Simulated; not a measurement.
# Rb, r2SCAN: a self-consistent calculation at fixed positions

Program: an electronic-structure code (development build), plane waves with its own PAW datasets. The cell is a known structure type with other elements put in, at an estimated volume. It was generated, and needn't be a real material.

## Input

Lengths are in Å, energies in eV and positions fractional. Keys for the starting density, mixing and convergence are left out.

```yaml
crystal:
  lattice:
    - [-2.246778, 2.246778, 2.246778]
    - [2.246778, -2.246778, 2.246778]
    - [2.246778, 2.246778, -2.246778]
  atoms:
    - { symbol: Rb, position: [0.0, 0.0, 0.0] }
kpoints:
  mp_grid: { grid: [6, 6, 6], shift: [0.5, 0.5, 0.5] }
magnetization:
  spin_polarized: false
scf:
  occupations: { method: methfessel_paxton, width: 0.0459 }
  lower_state_search: "off"
hamiltonian:
  pseudopotentials: { kind: paw }
  xc: r2scan
basis:
  ecutwfc: 500
```

## Result

- Free energy: -3277.3686 eV per cell, -3277.3686 eV per atom (its zero depends on the PAW datasets)
- Energy extrapolated to zero smearing: -3277.3683 eV per cell
- Valence electrons: 9
- k-points at the start of the run: 14
- Spin: not polarised

Electrons near each atom are the smooth valence density's integral over a sphere (radii in Å: Rb 1.40). The spheres may overlap, only waves up to 11 Å⁻¹ are summed, and the values aren't ionic charges.

| Atom | Electrons |
|---|---|
| Rb 1 | 7.49 |

Long-wave Fourier components of the smooth valence density, as its integral over the cell times exp(-iG·r), in electrons:

| h k l | d, Å | Re | Im |
|---|---|---|---|
| 0 0 1 | 3.177 | 4.42 | 0.00 |
| 0 1 0 | 3.177 | 4.42 | 0.00 |
| 0 1 -1 | 3.177 | 4.42 | 0.00 |
| 1 0 0 | 3.177 | 4.42 | 0.00 |
| 1 0 -1 | 3.177 | 4.42 | 0.00 |
| 1 -1 0 | 3.177 | 4.42 | 0.00 |
| 1 1 -1 | 2.247 | 2.53 | 0.00 |
| 1 -1 1 | 2.247 | 2.53 | 0.00 |
| 1 -1 -1 | 2.247 | 2.53 | 0.00 |
| 0 1 1 | 1.835 | 1.37 | 0.00 |
| 0 1 -2 | 1.835 | 1.37 | 0.00 |
| 1 0 1 | 1.835 | 1.37 | 0.00 |
| 1 0 -2 | 1.835 | 1.37 | 0.00 |
| 1 -2 0 | 1.835 | 1.37 | 0.00 |

This state isn't known to be the ground state.
